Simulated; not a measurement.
# LaO6N3, PBE: a self-consistent calculation at fixed positions

Program: an electronic-structure code (development build), plane waves with its own PAW datasets. The cell is strained, with displaced atoms. It was generated, and needn't be a real material.

## Input

Lengths are in Å, energies in eV and positions fractional. Keys for the starting density, mixing and convergence are left out.

```yaml
crystal:
  lattice:
    - [5.120128, 3.010163, 1.305183]
    - [-5.283463, 3.218719, 1.472192]
    - [0.098947, -6.195656, 1.314052]
  atoms:
    - { symbol: La, position: [0.279823, 0.270614, 0.289037] }
    - { symbol: O, position: [0.571214, 0.163359, 0.157365] }
    - { symbol: O, position: [0.160694, 0.572898, 0.170382] }
    - { symbol: O, position: [0.145737, 0.14948, 0.542799] }
    - { symbol: O, position: [0.595944, 0.851578, 0.858538] }
    - { symbol: O, position: [0.869241, 0.606999, 0.866697] }
    - { symbol: O, position: [0.86092, 0.87288, 0.631513] }
    - { symbol: "N", position: [0.423725, 0.892685, 0.893155] }
    - { symbol: "N", position: [0.888251, 0.430287, 0.894289] }
    - { symbol: "N", position: [0.904484, 0.902292, 0.43756] }
kpoints:
  mp_grid: { grid: [5, 5, 5], shift: [0.5, 0.5, 0.0] }
magnetization:
  spin_polarized: false
scf:
  occupations: { method: fermi_dirac }
  lower_state_search: "off"
hamiltonian:
  pseudopotentials: { kind: paw }
  xc: pbe
basis:
  ecutwfc: 420
```

## Result

- Free energy: -10800.0228 eV per cell, -1080.0023 eV per atom (its zero depends on the PAW datasets)
- Energy extrapolated to zero smearing: -10800.0219 eV per cell
- Valence electrons: 62
- k-points at the start of the run: 63
- Spin: not polarised

Electrons near each atom are the smooth valence density's integral over a sphere (radii in Å: La 1.40, O 0.95, N 1.02). The spheres may overlap, only waves up to 11 Å⁻¹ are summed, and the values aren't ionic charges.

| Atom | Electrons |
|---|---|
| La 1 | 8.17 |
| O 2 | 6.12 |
| O 3 | 6.01 |
| O 4 | 6.07 |
| O 5 | 6.01 |
| O 6 | 6.01 |
| O 7 | 5.69 |
| N 8 | 6.26 |
| N 9 | 6.10 |
| N 10 | 5.69 |

Long-wave Fourier components of the smooth valence density, as its integral over the cell times exp(-iG·r), in electrons:

| h k l | d, Å | Re | Im |
|---|---|---|---|
| 0 1 -1 | 5.420 | 5.65 | 1.10 |
| 1 0 -1 | 5.237 | 5.55 | 1.21 |
| 1 -1 0 | 5.197 | 4.41 | -0.35 |
| 0 1 0 | 3.789 | 5.22 | 2.07 |
| 0 0 1 | 3.723 | 4.28 | 1.88 |
| 1 0 0 | 3.691 | 5.01 | 1.76 |
| 1 1 -2 | 3.101 | -10.8 | 1.89 |
| 1 1 -1 | 3.095 | -19.2 | 0.87 |
| 1 -2 1 | 3.076 | -9.05 | 1.92 |
| 1 -1 -1 | 3.045 | -19.0 | -1.83 |
| 1 -1 1 | 3.008 | -20.0 | 0.37 |
| 2 -1 -1 | 2.976 | -8.52 | -3.00 |
| 0 2 -1 | 2.719 | 12.1 | -4.48 |
| 0 2 -2 | 2.710 | 13.7 | -0.18 |

This state isn't known to be the ground state.
